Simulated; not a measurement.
# Ca2Cl2Au2, r2SCAN: a self-consistent calculation at fixed positions

Program: an electronic-structure code (development build), plane waves with its own PAW datasets. The cell is a known structure type with other elements put in, at an estimated volume. It was generated, and needn't be a real material.

## Input

Lengths are in Å, energies in eV and positions fractional. Keys for the starting density, mixing and convergence are left out.

```yaml
crystal:
  lattice:
    - [4.032911, 0.0, 0.0]
    - [0.0, 4.032911, 0.0]
    - [0.0, 0.0, 7.061219]
  atoms:
    - { symbol: Ca, position: [0.25, 0.25, 0.1962] }
    - { symbol: Ca, position: [0.75, 0.75, 0.8038] }
    - { symbol: Cl, position: [0.25, 0.25, 0.6432] }
    - { symbol: Cl, position: [0.75, 0.75, 0.3568] }
    - { symbol: Au, position: [0.75, 0.25, 0.0] }
    - { symbol: Au, position: [0.25, 0.75, 0.0] }
kpoints:
  mp_grid: { grid: [5, 5, 3], shift: [0.5, 0.5, 0.5] }
magnetization:
  spin_polarized: false
scf:
  occupations: { method: fermi_dirac }
  lower_state_search: "off"
hamiltonian:
  pseudopotentials: { kind: paw }
  xc: r2scan
basis:
  ecutwfc: 500
```

## Result

- Free energy: -32140.3834 eV per cell, -5356.7306 eV per atom (its zero depends on the PAW datasets)
- Energy extrapolated to zero smearing: -32140.3761 eV per cell
- Valence electrons: 72
- k-points at the start of the run: 12
- Spin: not polarised

Electrons near each atom are the smooth valence density's integral over a sphere (radii in Å: Ca 1.40, Cl 1.28, Au 1.40). The spheres may overlap, only waves up to 11 Å⁻¹ are summed, and the values aren't ionic charges.

| Atom | Electrons |
|---|---|
| Ca 1 | 9.15 |
| Ca 2 | 9.15 |
| Cl 3 | 6.24 |
| Cl 4 | 6.24 |
| Au 5 | 18.38 |
| Au 6 | 18.38 |

Long-wave Fourier components of the smooth valence density, as its integral over the cell times exp(-iG·r), in electrons:

| h k l | d, Å | Re | Im |
|---|---|---|---|
| 0 0 1 | 7.061 | 32.7 | 0.00 |
| 0 0 2 | 3.531 | 15.0 | 0.00 |
| 0 1 1 | 3.502 | -5.26 | 0.00 |
| 0 1 -1 | 3.502 | 5.26 | 0.00 |
| 1 0 1 | 3.502 | -5.26 | 0.00 |
| 1 0 -1 | 3.502 | 5.26 | 0.00 |
| 1 1 0 | 2.852 | 5.11 | 0.00 |
| 1 -1 0 | 2.852 | -5.11 | 0.00 |
| 0 1 2 | 2.656 | -12.1 | 0.00 |
| 0 1 -2 | 2.656 | 12.1 | 0.00 |
| 1 0 2 | 2.656 | -12.1 | 0.00 |
| 1 0 -2 | 2.656 | 12.1 | 0.00 |
| 1 1 1 | 2.644 | 21.0 | 0.00 |
| 1 1 -1 | 2.644 | 21.0 | 0.00 |

This state isn't known to be the ground state.
